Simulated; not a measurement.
# Nb2C2S2, r2SCAN with spin-orbit coupling: a self-consistent calculation at fixed positions

Program: an electronic-structure code (development build), plane waves with its own PAW datasets. The cell is a known structure type with other elements put in, at an estimated volume. It was generated, and needn't be a real material.

## Input

Lengths are in Å, energies in eV and positions fractional. Keys for the starting density, mixing and convergence are left out.

```yaml
crystal:
  lattice:
    - [0.0, 0.0, 4.391878]
    - [3.195614, 0.0, 0.0]
    - [1.597807, 5.521217, -2.195939]
  atoms:
    - { symbol: Nb, position: [0.6232, 0.8768, 0.2464], spin: 1, spin_axis: [0.0, 0.0, 1.0] }
    - { symbol: Nb, position: [0.3768, 0.1232, 0.7536], spin: 1, spin_axis: [0.0, 0.0, 1.0] }
    - { symbol: C, position: [0.235, 0.5, 0.0] }
    - { symbol: C, position: [0.765, 0.5, 0.0] }
    - { symbol: S, position: [0.212, 0.788, 0.424] }
    - { symbol: S, position: [0.788, 0.212, 0.576] }
kpoints:
  mp_grid: { grid: [5, 6, 3], shift: [0.0, 0.0, 0.0] }
magnetization:
  noncollinear: true
  spin_orbit: true
scf:
  occupations: { method: gaussian, width: 0.0104 }
hamiltonian:
  pseudopotentials: { kind: paw_fr }
  xc: r2scan
basis:
  ecutwfc: 500
```

## Result

- Free energy: -11430.4773 eV per cell, -1905.0795 eV per atom (its zero depends on the PAW datasets)
- Energy extrapolated to zero smearing: -11430.4772 eV per cell
- Valence electrons: 46
- k-points at the start of the run: 46
- Spin: spinor wavefunctions, with every site's spin moment under 0.01 μB

Electrons near each atom are the smooth valence density's integral over a sphere (radii in Å: Nb 1.40, C 1.06, S 1.32). The spheres may overlap, only waves up to 11 Å⁻¹ are summed, and the values aren't ionic charges.

| Atom | Electrons |
|---|---|
| Nb 1 | 11.69 |
| Nb 2 | 11.69 |
| C 3 | 3.50 |
| C 4 | 3.50 |
| S 5 | 5.79 |
| S 6 | 5.79 |

Long-wave Fourier components of the smooth valence density, as its integral over the cell times exp(-iG·r), in electrons:

| h k l | d, Å | Re | Im |
|---|---|---|---|
| 0 0 1 | 5.521 | -0.97 | 0.00 |
| 1 0 0 | 4.081 | -10.3 | 0.00 |
| 1 0 -1 | 4.081 | -10.3 | 0.00 |
| 0 1 0 | 3.070 | 6.45 | 0.00 |
| 0 1 1 | 3.070 | 6.45 | 0.00 |
| 1 0 1 | 2.821 | 5.91 | 0.00 |
| 1 0 -2 | 2.821 | 5.91 | 0.00 |
| 0 0 2 | 2.761 | -5.42 | 0.00 |
| 1 1 0 | 2.584 | -7.63 | 0.00 |
| 1 -1 -1 | 2.584 | -7.63 | 0.00 |
| 0 1 -1 | 2.413 | -12.4 | 0.00 |
| 0 1 2 | 2.413 | -12.4 | 0.00 |
| 1 1 1 | 2.340 | -3.17 | 0.00 |
| 1 1 -1 | 2.340 | -3.17 | 0.00 |

This state isn't known to be the ground state.
